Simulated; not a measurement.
# Ta4O4, PBE: a self-consistent calculation at fixed positions

Program: an electronic-structure code (development build), plane waves with its own PAW datasets. The cell is strained, with displaced atoms. It was generated, and needn't be a real material.

## Input

Lengths are in Å, energies in eV and positions fractional. Keys for the starting density, mixing and convergence are left out.

```yaml
crystal:
  lattice:
    - [-4.475546, 0.009857, -0.001113]
    - [0.001113, -0.002065, 4.476559]
    - [-2.247074, 4.463004, 2.235659]
  atoms:
    - { symbol: Ta, position: [0.009515, 0.006292, 0.982773] }
    - { symbol: Ta, position: [0.495917, 0.523922, 0.010758] }
    - { symbol: Ta, position: [0.236833, 0.743453, 0.48503] }
    - { symbol: Ta, position: [0.743106, 0.254434, 0.48444] }
    - { symbol: O, position: [0.242574, 0.256549, 0.529394] }
    - { symbol: O, position: [0.776884, 0.752669, 0.493159] }
    - { symbol: O, position: [0.983475, 0.5135, 0.016381] }
    - { symbol: O, position: [0.504551, 0.963283, 0.998039] }
kpoints:
  mp_grid: { grid: [5, 5, 4], shift: [0.5, 0.5, 0.5] }
magnetization:
  spin_polarized: false
scf:
  occupations: { method: fermi_dirac }
  lower_state_search: "off"
hamiltonian:
  pseudopotentials: { kind: paw }
  xc: pbe
basis:
  ecutwfc: 420
```

## Result

- Free energy: -41995.2561 eV per cell, -5249.4070 eV per atom (its zero depends on the PAW datasets)
- Energy extrapolated to zero smearing: -41995.1729 eV per cell
- Valence electrons: 76
- k-points at the start of the run: 50
- Spin: not polarised

Electrons near each atom are the smooth valence density's integral over a sphere (radii in Å: Ta 1.40, O 0.95). The spheres may overlap, only waves up to 11 Å⁻¹ are summed, and the values aren't ionic charges.

| Atom | Electrons |
|---|---|
| Ta 1 | 11.54 |
| Ta 2 | 11.57 |
| Ta 3 | 11.52 |
| Ta 4 | 11.48 |
| O 5 | 5.84 |
| O 6 | 5.79 |
| O 7 | 5.81 |
| O 8 | 5.85 |

Long-wave Fourier components of the smooth valence density, as its integral over the cell times exp(-iG·r), in electrons:

| h k l | d, Å | Re | Im |
|---|---|---|---|
| 0 0 1 | 4.459 | 0.07 | -1.20 |
| 1 0 1 | 4.007 | -0.25 | 0.81 |
| 0 1 0 | 4.002 | -0.74 | 2.49 |
| 0 1 1 | 3.999 | 1.92 | 4.51 |
| 1 0 0 | 3.993 | 1.35 | -0.15 |
| 1 -1 0 | 3.166 | 0.07 | 0.32 |
| 1 1 1 | 3.164 | 0.11 | -5.65 |
| 1 -1 1 | 2.586 | 5.98 | 4.23 |
| 1 1 2 | 2.584 | 5.75 | 3.76 |
| 1 1 0 | 2.578 | 5.94 | -0.62 |
| 1 -1 -1 | 2.577 | 6.20 | -0.20 |
| 1 0 2 | 2.481 | -0.77 | 1.25 |
| 0 1 -1 | 2.478 | -0.49 | 0.38 |
| 0 1 2 | 2.475 | -1.93 | 4.69 |

This state isn't known to be the ground state.
